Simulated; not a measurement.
# Ca4Si4Mg4, PBE: a self-consistent calculation at fixed positions

Program: an electronic-structure code (development build), plane waves with its own PAW datasets. The cell matches entry 4000954 of the Crystallography Open Database, at 0.980 times its volume per atom.

## Input

Lengths are in Å, energies in eV and positions fractional. Keys for the starting density, mixing and convergence are left out.

```yaml
crystal:
  lattice:
    - [7.426036, 0.0, 0.0]
    - [0.0, 4.398083, 0.0]
    - [0.0, 0.0, 8.260214]
  atoms:
    - { symbol: Ca, position: [0.01945, 0.25, 0.68077] }
    - { symbol: Ca, position: [0.48055, 0.75, 0.18077] }
    - { symbol: Ca, position: [0.51945, 0.25, 0.81923] }
    - { symbol: Ca, position: [0.98055, 0.75, 0.31923] }
    - { symbol: Si, position: [0.27073, 0.25, 0.38565] }
    - { symbol: Si, position: [0.22927, 0.75, 0.88565] }
    - { symbol: Si, position: [0.77073, 0.25, 0.11435] }
    - { symbol: Si, position: [0.72927, 0.75, 0.61435] }
    - { symbol: Mg, position: [0.14423, 0.25, 0.06378] }
    - { symbol: Mg, position: [0.35577, 0.75, 0.56378] }
    - { symbol: Mg, position: [0.64423, 0.25, 0.43622] }
    - { symbol: Mg, position: [0.85577, 0.75, 0.93622] }
kpoints:
  mp_grid: { grid: [3, 4, 2], shift: [0.5, 0.0, 0.0] }
magnetization:
  spin_polarized: false
scf:
  occupations: { method: fermi_dirac }
  lower_state_search: "off"
hamiltonian:
  pseudopotentials: { kind: paw }
  xc: pbe
basis:
  ecutwfc: 420
```

## Result

- Free energy: -17511.1070 eV per cell, -1459.2589 eV per atom (its zero depends on the PAW datasets)
- Energy extrapolated to zero smearing: -17511.0779 eV per cell
- Valence electrons: 96
- k-points at the start of the run: 12
- Spin: not polarised

Electrons near each atom are the smooth valence density's integral over a sphere (radii in Å: Ca 1.40, Si 1.40, Mg 1.40). The spheres may overlap, only waves up to 11 Å⁻¹ are summed, and the values aren't ionic charges.

| Atom | Electrons |
|---|---|
| Ca 1 | 8.46 |
| Ca 2 | 8.46 |
| Ca 3 | 8.46 |
| Ca 4 | 8.46 |
| Si 5 | 3.26 |
| Si 6 | 3.26 |
| Si 7 | 3.26 |
| Si 8 | 3.26 |
| Mg 9 | 9.01 |
| Mg 10 | 9.01 |
| Mg 11 | 9.01 |
| Mg 12 | 9.01 |

Long-wave Fourier components of the smooth valence density, as its integral over the cell times exp(-iG·r), in electrons:

| h k l | d, Å | Re | Im |
|---|---|---|---|
| 1 0 1 | 5.522 | 7.51 | 0.00 |
| 1 0 -1 | 5.522 | 7.51 | 0.00 |
| 0 0 2 | 4.130 | 5.54 | 0.00 |
| 0 1 1 | 3.882 | 6.88 | 0.00 |
| 0 1 -1 | 3.882 | -6.88 | 0.00 |
| 2 0 0 | 3.713 | 10.9 | 0.00 |
| 1 0 2 | 3.609 | -12.7 | 0.00 |
| 1 0 -2 | 3.609 | 12.7 | 0.00 |
| 1 1 1 | 3.440 | -15.7 | 0.00 |
| 1 1 -1 | 3.440 | -15.7 | 0.00 |
| 1 -1 1 | 3.440 | 15.7 | 0.00 |
| 1 -1 -1 | 3.440 | 15.7 | 0.00 |
| 2 0 1 | 3.387 | -4.76 | 0.00 |
| 2 0 -1 | 3.387 | 4.76 | 0.00 |

This state isn't known to be the ground state.
